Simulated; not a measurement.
# Lu, a composed functional: a self-consistent calculation at fixed positions

Program: an electronic-structure code (development build), plane waves with its own PAW datasets. The cell is a known structure type with other elements put in, at an estimated volume. It was generated, and needn't be a real material.

## Input

Lengths are in Å, energies in eV and positions fractional. Keys for the starting density, mixing and convergence are left out.

```yaml
crystal:
  lattice:
    - [-1.930121, 1.930121, 1.930121]
    - [1.930121, -1.930121, 1.930121]
    - [1.930121, 1.930121, -1.930121]
  atoms:
    - { symbol: Lu, position: [0.0, 0.0, 0.0] }
kpoints:
  mp_grid: { grid: [7, 7, 7], shift: [0.5, 0.5, 0.5] }
magnetization:
  spin_polarized: false
scf:
  occupations: { method: gaussian, width: 0.1122 }
  lower_state_search: "off"
hamiltonian:
  pseudopotentials: { kind: paw }
  xc: { exchange: b88, correlation: vwn5 }
basis:
  ecutwfc: 420
```

## Result

- Free energy: -14850.6340 eV per cell, -14850.6340 eV per atom (its zero depends on the PAW datasets)
- Energy extrapolated to zero smearing: -14850.6232 eV per cell
- Valence electrons: 25
- k-points at the start of the run: 20
- Spin: not polarised

Electrons near each atom are the smooth valence density's integral over a sphere (radii in Å: Lu 1.40). The spheres may overlap, only waves up to 11 Å⁻¹ are summed, and the values aren't ionic charges.

| Atom | Electrons |
|---|---|
| Lu 1 | 22.90 |

Long-wave Fourier components of the smooth valence density, as its integral over the cell times exp(-iG·r), in electrons:

| h k l | d, Å | Re | Im |
|---|---|---|---|
| 0 0 1 | 2.730 | 16.2 | 0.00 |
| 0 1 0 | 2.730 | 16.2 | 0.00 |
| 0 1 -1 | 2.730 | 16.2 | 0.00 |
| 1 0 0 | 2.730 | 16.2 | 0.00 |
| 1 0 -1 | 2.730 | 16.2 | 0.00 |
| 1 -1 0 | 2.730 | 16.2 | 0.00 |
| 1 1 -1 | 1.930 | 12.2 | 0.00 |
| 1 -1 1 | 1.930 | 12.2 | 0.00 |
| 1 -1 -1 | 1.930 | 12.2 | 0.00 |
| 0 1 1 | 1.576 | 9.28 | 0.00 |
| 0 1 -2 | 1.576 | 9.28 | 0.00 |
| 0 2 -1 | 1.576 | 9.28 | 0.00 |
| 1 0 1 | 1.576 | 9.28 | 0.00 |
| 1 0 -2 | 1.576 | 9.28 | 0.00 |

This state isn't known to be the ground state.
